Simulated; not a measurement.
# I, r2SCAN: a self-consistent calculation at fixed positions

Program: an electronic-structure code (development build), plane waves with its own PAW datasets. The system is an isolated atom, molecule or cluster in a periodic box.

## Input

Lengths are in Å, energies in eV and positions fractional. Keys for the starting density, mixing and convergence are left out.

```yaml
crystal:
  lattice:
    - [11.242652, 0.0, 0.0]
    - [0.0, 11.213659, 0.0]
    - [0.0, 0.0, 11.115838]
  atoms:
    - { symbol: I, position: [0.5, 0.5, 0.5], spin: 1.0 }
kpoints:
  mp_grid: { grid: [1, 1, 1], shift: [0.0, 0.0, 0.0] }
magnetization:
  spin_polarized: true
scf:
  occupations: { method: fermi_dirac, width: 0.0113 }
hamiltonian:
  pseudopotentials: { kind: paw }
  xc: r2scan
basis:
  ecutwfc: 500
```

## Result

- Free energy: -7526.7670 eV per cell, -7526.7670 eV per atom (its zero depends on the PAW datasets)
- Energy extrapolated to zero smearing: -7526.7670 eV per cell
- Valence electrons: 17
- k-points at the start of the run: 1 (the crystal's symmetry wasn't imposed)
- Spin: collinear
- Total spin moment of the cell: about 1.0 μB

Electrons near each atom are the smooth valence density's integral over a sphere (radii in Å: I 1.40). The spheres may overlap, only waves up to 11 Å⁻¹ are summed, and the values aren't ionic charges. The spin moments are the program's own, from other spheres that don't overlap.

| Atom | Electrons | Spin moment, μB |
|---|---|---|
| I 1 | 14.88 | 1.00 |

Long-wave Fourier components of the smooth valence density, as its integral over the cell times exp(-iG·r), in electrons:

| h k l | d, Å | Re | Im |
|---|---|---|---|
| 1 0 0 | 11.243 | -16.3 | 0.00 |
| 0 1 0 | 11.214 | -16.2 | 0.00 |
| 0 0 1 | 11.116 | -16.3 | 0.00 |
| 1 1 0 | 7.939 | 15.6 | 0.00 |
| 1 -1 0 | 7.939 | 15.5 | 0.00 |
| 1 0 1 | 7.904 | 15.5 | 0.00 |
| 1 0 -1 | 7.904 | 15.6 | 0.00 |
| 0 1 1 | 7.894 | 15.5 | 0.00 |
| 0 1 -1 | 7.894 | 15.6 | 0.00 |
| 1 1 1 | 6.461 | -14.8 | 0.00 |
| 1 1 -1 | 6.461 | -15.0 | 0.00 |
| 1 -1 1 | 6.461 | -14.8 | 0.00 |
| 1 -1 -1 | 6.461 | -14.9 | 0.00 |
| 2 0 0 | 5.621 | 14.3 | 0.00 |

This state isn't known to be the ground state.
